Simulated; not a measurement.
# MgN2Be2, PBE: a self-consistent calculation at fixed positions

Program: an electronic-structure code (development build), plane waves with its own PAW datasets. The cell is strained, with displaced atoms. It was generated, and needn't be a real material.

## Input

Lengths are in Å, energies in eV and positions fractional. Keys for the starting density, mixing and convergence are left out.

```yaml
crystal:
  lattice:
    - [1.464202, 2.570205, -0.12786]
    - [-1.515988, 2.600104, -0.055703]
    - [-0.124229, -0.182461, 5.291112]
  atoms:
    - { symbol: Mg, position: [0.957902, 0.054168, 0.001467] }
    - { symbol: "N", position: [0.311897, 0.338735, 0.301425] }
    - { symbol: "N", position: [0.662388, 0.640009, 0.709781] }
    - { symbol: Be, position: [0.383631, 0.298047, 0.626041] }
    - { symbol: Be, position: [0.549363, 0.815818, 0.402906] }
kpoints:
  mp_grid: { grid: [7, 7, 4], shift: [0.0, 0.0, 0.0] }
magnetization:
  spin_polarized: false
scf:
  occupations: { method: fermi_dirac }
  lower_state_search: "off"
hamiltonian:
  pseudopotentials: { kind: paw }
  xc: pbe
basis:
  ecutwfc: 420
```

## Result

- Free energy: -2880.6498 eV per cell, -576.1300 eV per atom (its zero depends on the PAW datasets)
- Energy extrapolated to zero smearing: -2880.6498 eV per cell
- Valence electrons: 24
- k-points at the start of the run: 99
- Spin: not polarised

Electrons near each atom are the smooth valence density's integral over a sphere (radii in Å: Mg 1.40, N 1.02, Be 1.31). The spheres may overlap, only waves up to 11 Å⁻¹ are summed, and the values aren't ionic charges.

| Atom | Electrons |
|---|---|
| Mg 1 | 9.32 |
| N 2 | 5.14 |
| N 3 | 5.12 |
| Be 4 | 3.83 |
| Be 5 | 4.12 |

Long-wave Fourier components of the smooth valence density, as the integral over the cell of the density times exp(-iG·r), in electrons:

| h k l | d, Å | Re | Im |
|---|---|---|---|
| 0 0 1 | 5.277 | 4.01 | 0.15 |
| 0 0 2 | 2.638 | 1.49 | 0.25 |
| 0 1 0 | 2.604 | 2.75 | -2.55 |
| 1 1 0 | 2.580 | 3.36 | -0.87 |
| 1 0 0 | 2.554 | 2.97 | 1.37 |
| 1 1 -1 | 2.385 | 2.95 | -1.24 |
| 1 0 -1 | 2.371 | 11.8 | 2.43 |
| 0 1 1 | 2.342 | 2.80 | -2.42 |
| 0 1 -1 | 2.329 | 10.7 | -1.34 |
| 1 1 1 | 2.256 | 11.2 | 0.08 |
| 1 0 1 | 2.232 | 2.73 | 1.46 |
| 1 1 -2 | 1.913 | 8.70 | 0.45 |
| 1 0 -2 | 1.910 | 4.97 | 1.52 |
| 0 1 2 | 1.860 | 8.47 | -1.83 |

This state isn't known to be the ground state.
